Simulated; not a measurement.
# Cu2O2, PBE +U: a self-consistent calculation at fixed positions

Program: an electronic-structure code (development build), plane waves with its own PAW datasets. The cell is a known structure type with other elements put in, at an estimated volume. It was generated, and needn't be a real material.

## Input

Lengths are in Å, energies in eV and positions fractional. Keys for the starting density, mixing and convergence are left out.

```yaml
crystal:
  lattice:
    - [4.1927906, 2.0963953, 2.0963953]
    - [2.0963953, 4.1927906, 2.0963953]
    - [2.0963953, 2.0963953, 4.1927906]
  atoms:
    - { symbol: Cu, position: [0.0, 0.0, 0.0], spin: 1.54 }
    - { symbol: Cu, position: [0.5, 0.5, 0.5], spin: 1.54 }
    - { symbol: O, position: [0.25, 0.25, 0.25] }
    - { symbol: O, position: [0.75, 0.75, 0.75] }
kpoints:
  mp_grid: { grid: [7, 7, 7], shift: [0.5, 0.5, 0.5] }
magnetization:
  spin_polarized: true
scf:
  occupations: { method: gaussian, width: 0.0849 }
hamiltonian:
  pseudopotentials: { kind: paw }
  xc: pbe
  hubbard:
    projectors: all-electron-ortho-atomic
    sites: [{ species: Cu, l: d, u_eff: 2.41 }]
basis:
  ecutwfc: 420
```

## Result

- Free energy: -14380.6797 eV per cell, -3595.1699 eV per atom (its zero depends on the PAW datasets)
- Valence electrons: 50
- Spin: collinear
- Total spin moment of the cell: about 1.1 μB

Electrons near each atom are the smooth valence density's integral over a sphere (radii in Å: Cu 1.40, O 0.95). The spheres may overlap, only waves up to 11 Å⁻¹ are summed, and the values aren't ionic charges. The spin moments are the program's own, from other spheres that don't overlap.

| Atom | Electrons | Spin moment, μB |
|---|---|---|
| Cu 1 | 18.79 | 0.33 |
| Cu 2 | 18.79 | 0.33 |
| O 3 | 5.62 | 0.21 |
| O 4 | 5.62 | 0.21 |

Long-wave Fourier components of the smooth valence density, as its integral over the cell times exp(-iG·r), in electrons:

| h k l | d, Å | Re | Im |
|---|---|---|---|
| 0 1 1 | 2.421 | 18.5 | 0.00 |
| 1 1 0 | 2.421 | 18.5 | 0.00 |
| 1 0 1 | 2.421 | 18.5 | 0.00 |
| 2 2 2 | 2.421 | 18.5 | 0.00 |
| 1 2 1 | 2.096 | 30.0 | 0.00 |
| 2 1 1 | 2.096 | 30.0 | 0.00 |
| 1 1 2 | 2.096 | 30.0 | 0.00 |
| 1 0 -1 | 1.482 | 20.5 | 0.00 |
| 1 -1 0 | 1.482 | 20.5 | 0.00 |
| 3 2 3 | 1.482 | 20.5 | 0.00 |
| 3 3 2 | 1.482 | 20.5 | 0.00 |
| 0 1 -1 | 1.482 | 20.5 | 0.00 |
| 2 3 3 | 1.482 | 20.5 | 0.00 |
| 0 0 2 | 1.264 | 11.4 | 0.00 |

This state isn't known to be the ground state.
